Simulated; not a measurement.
# K3F6V, a composed functional: a self-consistent calculation at fixed positions

Program: an electronic-structure code (development build), plane waves with its own PAW datasets. The cell is a known structure type with other elements put in, then strained and with its atoms displaced. It was generated, and needn't be a real material.

## Input

Lengths are in Å, energies in eV and positions fractional. Keys for the starting density, mixing and convergence are left out.

```yaml
crystal:
  lattice:
    - [0.208223, 4.204019, 4.389024]
    - [4.334452, 0.117229, 4.480018]
    - [4.356265, 4.316826, 0.095416]
  atoms:
    - { symbol: K, position: [0.2568, 0.241473, 0.251703] }
    - { symbol: K, position: [0.756579, 0.753159, 0.722345] }
    - { symbol: K, position: [0.48543, 0.510083, 0.494285] }
    - { symbol: F, position: [0.775283, 0.207377, 0.20463] }
    - { symbol: F, position: [0.226954, 0.771407, 0.241102] }
    - { symbol: F, position: [0.249854, 0.768022, 0.744648] }
    - { symbol: F, position: [0.756943, 0.226356, 0.83615] }
    - { symbol: F, position: [0.189539, 0.206338, 0.83202] }
    - { symbol: F, position: [0.757548, 0.805539, 0.194867] }
    - { symbol: V, position: [0.005597, 0.999735, 0.977452] }
kpoints:
  mp_grid: { grid: [4, 4, 4], shift: [0.5, 0.0, 0.5] }
magnetization:
  spin_polarized: false
scf:
  occupations: { method: cold, width: 0.1665 }
  lower_state_search: "off"
hamiltonian:
  pseudopotentials: { kind: paw }
  xc: { exchange: r2scan, correlation: pbe }
basis:
  ecutwfc: 500
```

## Result

- Free energy: -12413.5942 eV per cell, -1241.3594 eV per atom (its zero depends on the PAW datasets)
- Energy extrapolated to zero smearing: -12413.5564 eV per cell
- Valence electrons: 82
- k-points at the start of the run: 32
- Spin: not polarised

Electrons near each atom are the smooth valence density's integral over a sphere (radii in Å: K 1.40, F 0.96, V 1.40). The spheres may overlap, only waves up to 11 Å⁻¹ are summed, and the values aren't ionic charges.

| Atom | Electrons |
|---|---|
| K 1 | 7.81 |
| K 2 | 7.80 |
| K 3 | 8.11 |
| F 4 | 6.82 |
| F 5 | 6.79 |
| F 6 | 6.79 |
| F 7 | 6.89 |
| F 8 | 6.84 |
| F 9 | 6.78 |
| V 10 | 14.30 |

Long-wave Fourier components of the smooth valence density, as its integral over the cell times exp(-iG·r), in electrons:

| h k l | d, Å | Re | Im |
|---|---|---|---|
| 1 1 1 | 5.098 | 11.8 | 0.64 |
| 0 0 1 | 4.953 | 13.0 | -0.14 |
| 0 1 0 | 4.909 | 12.4 | 0.62 |
| 1 0 0 | 4.775 | 8.47 | -0.58 |
| 1 1 0 | 4.384 | 18.1 | -0.52 |
| 0 1 1 | 4.234 | 16.4 | -7.30 |
| 1 0 1 | 4.197 | 17.1 | 5.62 |
| 1 2 1 | 3.113 | 14.7 | -2.75 |
| 1 1 2 | 3.065 | 15.2 | 4.27 |
| 0 1 -1 | 3.033 | 16.5 | -6.09 |
| 2 1 1 | 3.030 | 13.8 | 1.59 |
| 1 0 -1 | 2.982 | 14.3 | 1.10 |
| 1 -1 0 | 2.903 | 12.4 | 3.22 |
| 2 2 1 | 2.670 | 2.55 | -0.65 |

This state isn't known to be the ground state.
